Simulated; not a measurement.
# Sm2Ba4, HSE06: a self-consistent calculation at fixed positions

Program: an electronic-structure code (development build), plane waves with its own PAW datasets. The cell is a known structure type with other elements put in, at an estimated volume. It was generated, and needn't be a real material.

## Input

Lengths are in Å, energies in eV and positions fractional. Keys for the starting density, mixing and convergence are left out.

```yaml
crystal:
  lattice:
    - [0.0, 4.870328, 4.870328]
    - [4.870328, 0.0, 4.870328]
    - [4.870328, 4.870328, 0.0]
  atoms:
    - { symbol: Sm, position: [0.0, 0.0, 0.0] }
    - { symbol: Sm, position: [0.25, 0.25, 0.25] }
    - { symbol: Ba, position: [0.625, 0.625, 0.625] }
    - { symbol: Ba, position: [0.125, 0.625, 0.625] }
    - { symbol: Ba, position: [0.625, 0.625, 0.125] }
    - { symbol: Ba, position: [0.625, 0.125, 0.625] }
kpoints:
  mp_grid: { grid: [2, 2, 2], shift: [0, 0, 0] }
magnetization:
  spin_polarized: false
scf:
  occupations: { method: fermi_dirac, width: 0.1498 }
hamiltonian:
  pseudopotentials: { kind: paw }
  xc: hse06
basis:
  ecutwfc: 420
```

## Result

The hybrid ran on the mesh above. Its free energy and density were then corrected to a 3×3×3 mesh, by adding the change that a PBE run showed between the two meshes.

- Free energy: -40295.1773 eV per cell, -6715.8629 eV per atom (its zero depends on the PAW datasets)
- Valence electrons: 72
- Spin: not polarised

Electrons near each atom are the smooth valence density's integral over a sphere (radii in Å: Sm 1.40, Ba 1.40). The spheres may overlap, only waves up to 11 Å⁻¹ are summed, and the values aren't ionic charges.

| Atom | Electrons |
|---|---|
| Sm 1 | 13.72 |
| Sm 2 | 13.72 |
| Ba 3 | 7.52 |
| Ba 4 | 7.52 |
| Ba 5 | 7.52 |
| Ba 6 | 7.52 |

Long-wave Fourier components of the smooth valence density, as its integral over the cell times exp(-iG·r), in electrons:

| h k l | d, Å | Re | Im |
|---|---|---|---|
| 0 0 1 | 5.624 | 2.98 | -2.98 |
| 0 1 0 | 5.624 | 2.98 | -2.98 |
| 1 0 0 | 5.624 | 2.98 | -2.98 |
| 1 1 1 | 5.624 | 2.98 | 2.98 |
| 0 1 -1 | 3.444 | 19.8 | 0.00 |
| 1 0 -1 | 3.444 | 19.8 | 0.00 |
| 1 1 2 | 3.444 | 19.8 | 0.00 |
| 1 -1 0 | 3.444 | 19.8 | 0.00 |
| 1 2 1 | 3.444 | 19.8 | 0.00 |
| 2 1 1 | 3.444 | 19.8 | 0.00 |
| 0 1 2 | 2.937 | 13.1 | 13.1 |
| 0 2 1 | 2.937 | 13.1 | 13.1 |
| 1 0 2 | 2.937 | 13.1 | 13.1 |
| 1 1 -1 | 2.937 | 13.1 | -13.1 |

This state isn't known to be the ground state.
